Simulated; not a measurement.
# Sn8Pd2, PBE: a self-consistent calculation at fixed positions

Program: an electronic-structure code (development build), plane waves with its own PAW datasets. The cell is a slab in vacuum. It was generated, and needn't be a real material.

## Input

Lengths are in Å, energies in eV and positions fractional. Keys for the starting density, mixing and convergence are left out.

```yaml
crystal:
  lattice:
    - [6.492751, 0.0, 0.0]
    - [-3.10763, -8.529219, 0.0]
    - [0.0, 0.0, 16.003333]
  atoms:
    - { symbol: Sn, position: [0.313339, 0.743162, 0.036611] }
    - { symbol: Sn, position: [0.505739, 0.760652, 0.225481] }
    - { symbol: Sn, position: [0.387791, 0.435787, 0.140397] }
    - { symbol: Sn, position: [0.442469, 0.110379, 0.137882] }
    - { symbol: Pd, position: [0.047665, 0.927106, 0.039291] }
    - { symbol: Pd, position: [0.046108, 0.424027, 0.040185] }
    - { symbol: Sn, position: [0.793261, 0.624405, 0.022405] }
    - { symbol: Sn, position: [0.920769, 0.146537, 0.106075] }
    - { symbol: Sn, position: [0.964395, 0.46516, 0.20484] }
    - { symbol: Sn, position: [0.979883, 0.831073, 0.209725] }
kpoints:
  mp_grid: { grid: [3, 2, 1], shift: [0.5, 0.0, 0.0] }
magnetization:
  spin_polarized: false
scf:
  occupations: { method: fermi_dirac }
  lower_state_search: "off"
hamiltonian:
  pseudopotentials: { kind: paw }
  xc: pbe
basis:
  ecutwfc: 420
```

## Result

- Free energy: -62136.9018 eV per cell, -6213.6902 eV per atom (its zero depends on the PAW datasets)
- Energy extrapolated to zero smearing: -62136.7795 eV per cell
- Valence electrons: 148
- k-points at the start of the run: 4
- Spin: not polarised

Electrons near each atom are the smooth valence density's integral over a sphere (radii in Å: Sn 1.40, Pd 1.40). The spheres may overlap, only waves up to 11 Å⁻¹ are summed, and the values aren't ionic charges.

| Atom | Electrons |
|---|---|
| Sn 1 | 12.11 |
| Sn 2 | 12.08 |
| Sn 3 | 12.19 |
| Sn 4 | 12.06 |
| Pd 5 | 17.25 |
| Pd 6 | 17.30 |
| Sn 7 | 12.11 |
| Sn 8 | 12.22 |
| Sn 9 | 12.09 |
| Sn 10 | 12.09 |

Long-wave Fourier components of the smooth valence density, as its integral over the cell times exp(-iG·r), in electrons:

| h k l | d, Å | Re | Im |
|---|---|---|---|
| 0 0 1 | 16.003 | 98.7 | -83.0 |
| 0 1 0 | 8.529 | -9.10 | 19.4 |
| 0 0 2 | 8.002 | 17.7 | -79.7 |
| 0 1 1 | 7.527 | 2.21 | 11.8 |
| 0 1 -1 | 7.527 | -14.4 | 5.15 |
| 1 0 0 | 6.100 | 31.1 | -10.6 |
| 1 -1 0 | 6.035 | -2.73 | 2.04 |
| 0 1 2 | 5.836 | -8.59 | 0.77 |
| 0 1 -2 | 5.836 | 4.44 | -0.40 |
| 1 0 1 | 5.700 | 23.2 | -18.8 |
| 1 0 -1 | 5.700 | 32.1 | -1.53 |
| 1 -1 1 | 5.647 | 2.91 | 0.16 |
| 1 -1 -1 | 5.647 | -5.59 | -2.16 |
| 0 0 3 | 5.334 | -4.19 | -28.9 |

This state isn't known to be the ground state.
